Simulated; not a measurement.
# I6BeCs2, PBE: a self-consistent calculation at fixed positions

Program: an electronic-structure code (development build), plane waves with its own PAW datasets. The cell is a known structure type with other elements put in, then strained and with its atoms displaced. It was generated, and needn't be a real material.

## Input

Lengths are in Å, energies in eV and positions fractional. Keys for the starting density, mixing and convergence are left out.

```yaml
crystal:
  lattice:
    - [0.023489, 5.498654, 5.525567]
    - [5.531325, 0.007173, 5.541883]
    - [5.529369, 5.513014, 0.009129]
  atoms:
    - { symbol: I, position: [0.800657, 0.228157, 0.251436] }
    - { symbol: I, position: [0.229351, 0.813994, 0.205731] }
    - { symbol: I, position: [0.27068, 0.702919, 0.780891] }
    - { symbol: I, position: [0.745037, 0.218112, 0.769765] }
    - { symbol: I, position: [0.268072, 0.194403, 0.785827] }
    - { symbol: I, position: [0.800283, 0.803507, 0.206417] }
    - { symbol: Be, position: [0.995306, 0.00157, 0.988818] }
    - { symbol: Cs, position: [0.257902, 0.211959, 0.277529] }
    - { symbol: Cs, position: [0.772613, 0.710101, 0.776374] }
kpoints:
  mp_grid: { grid: [3, 3, 3], shift: [0.5, 0.0, 0.0] }
magnetization:
  spin_polarized: false
scf:
  occupations: { method: fermi_dirac, width: 0.1108 }
  lower_state_search: "off"
hamiltonian:
  pseudopotentials: { kind: paw }
  xc: pbe
basis:
  ecutwfc: 420
```

## Result

- Free energy: -56516.7039 eV per cell, -6279.6338 eV per atom (its zero depends on the PAW datasets)
- Energy extrapolated to zero smearing: -56516.5206 eV per cell
- Valence electrons: 122
- k-points at the start of the run: 14
- Spin: not polarised

Electrons near each atom are the smooth valence density's integral over a sphere (radii in Å: I 1.40, Be 1.31, Cs 1.40). The spheres may overlap, only waves up to 11 Å⁻¹ are summed, and the values aren't ionic charges.

| Atom | Electrons |
|---|---|
| I 1 | 15.09 |
| I 2 | 15.10 |
| I 3 | 15.08 |
| I 4 | 15.09 |
| I 5 | 15.08 |
| I 6 | 15.20 |
| Be 7 | 1.98 |
| Cs 8 | 6.70 |
| Cs 9 | 6.69 |

Long-wave Fourier components of the smooth valence density, as its integral over the cell times exp(-iG·r), in electrons:

| h k l | d, Å | Re | Im |
|---|---|---|---|
| 1 1 1 | 6.385 | 2.67 | -0.64 |
| 0 1 0 | 6.374 | 17.9 | -1.40 |
| 0 0 1 | 6.371 | 17.4 | 0.53 |
| 1 0 0 | 6.349 | 9.17 | -1.12 |
| 1 1 0 | 5.529 | 19.7 | 2.74 |
| 0 1 1 | 5.519 | 17.3 | -3.94 |
| 1 0 1 | 5.502 | 16.9 | -15.4 |
| 1 2 1 | 3.915 | -12.2 | 2.22 |
| 1 1 2 | 3.904 | -14.1 | -3.49 |
| 0 1 -1 | 3.903 | -9.40 | 15.3 |
| 2 1 1 | 3.898 | -13.2 | -3.02 |
| 1 0 -1 | 3.897 | -12.2 | 9.10 |
| 1 -1 0 | 3.889 | -12.3 | -1.82 |
| 1 2 0 | 3.336 | -8.85 | 0.56 |

This state isn't known to be the ground state.
